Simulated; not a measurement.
# BiRb2NaF6, a composed functional: a self-consistent calculation at fixed positions

Program: an electronic-structure code (development build), plane waves with its own PAW datasets. The cell is strained, with displaced atoms. It was generated, and needn't be a real material.

## Input

Lengths are in Å, energies in eV and positions fractional. Keys for the starting density, mixing and convergence are left out.

```yaml
crystal:
  lattice:
    - [-0.038722, 4.640726, 4.577588]
    - [4.653743, 0.038809, 4.500057]
    - [4.717184, 4.626636, -0.024632]
  atoms:
    - { symbol: Bi, position: [0.979954, 0.008243, 0.01172] }
    - { symbol: Rb, position: [0.248044, 0.251801, 0.247397] }
    - { symbol: Rb, position: [0.754244, 0.74725, 0.749122] }
    - { symbol: Na, position: [0.484564, 0.508051, 0.500141] }
    - { symbol: F, position: [0.754376, 0.230868, 0.261283] }
    - { symbol: F, position: [0.236284, 0.76274, 0.248722] }
    - { symbol: F, position: [0.246625, 0.74288, 0.770729] }
    - { symbol: F, position: [0.757929, 0.237311, 0.757177] }
    - { symbol: F, position: [0.230714, 0.227817, 0.768888] }
    - { symbol: F, position: [0.759647, 0.748427, 0.241762] }
kpoints:
  mp_grid: { grid: [4, 4, 4], shift: [0.0, 0.0, 0.5] }
magnetization:
  spin_polarized: false
scf:
  occupations: { method: fermi_dirac }
  lower_state_search: "off"
hamiltonian:
  pseudopotentials: { kind: paw }
  xc: { exchange: r2scan, correlation: pbesol }
basis:
  ecutwfc: 500
```

## Result

- Free energy: -25363.9389 eV per cell, -2536.3939 eV per atom (its zero depends on the PAW datasets)
- Energy extrapolated to zero smearing: -25363.9389 eV per cell
- Valence electrons: 84
- k-points at the start of the run: 32
- Spin: not polarised

Electrons near each atom are the smooth valence density's integral over a sphere (radii in Å: Bi 1.40, Rb 1.40, Na 1.40, F 0.96). The spheres may overlap, only waves up to 11 Å⁻¹ are summed, and the values aren't ionic charges.

| Atom | Electrons |
|---|---|
| Bi 1 | 12.66 |
| Rb 2 | 7.44 |
| Rb 3 | 7.44 |
| Na 4 | 8.28 |
| F 5 | 6.73 |
| F 6 | 6.73 |
| F 7 | 6.72 |
| F 8 | 6.74 |
| F 9 | 6.75 |
| F 10 | 6.75 |

Long-wave Fourier components of the smooth valence density, as its integral over the cell times exp(-iG·r), in electrons:

| h k l | d, Å | Re | Im |
|---|---|---|---|
| 1 0 0 | 5.388 | 6.35 | 0.70 |
| 0 0 1 | 5.364 | 5.61 | -0.92 |
| 1 1 1 | 5.328 | 5.22 | -0.26 |
| 0 1 0 | 5.268 | 5.85 | -0.02 |
| 0 1 1 | 4.704 | 19.0 | -1.39 |
| 1 0 1 | 4.614 | 19.0 | -0.15 |
| 1 1 0 | 4.550 | 19.2 | 1.12 |
| 1 0 -1 | 3.307 | 13.2 | 0.77 |
| 1 1 2 | 3.303 | 13.2 | 1.94 |
| 1 -1 0 | 3.285 | 13.0 | 2.70 |
| 2 1 1 | 3.259 | 13.1 | 0.39 |
| 1 2 1 | 3.235 | 13.1 | -2.77 |
| 0 1 -1 | 3.221 | 12.8 | 0.44 |
| 0 1 2 | 2.841 | 0.61 | -1.01 |

This state isn't known to be the ground state.
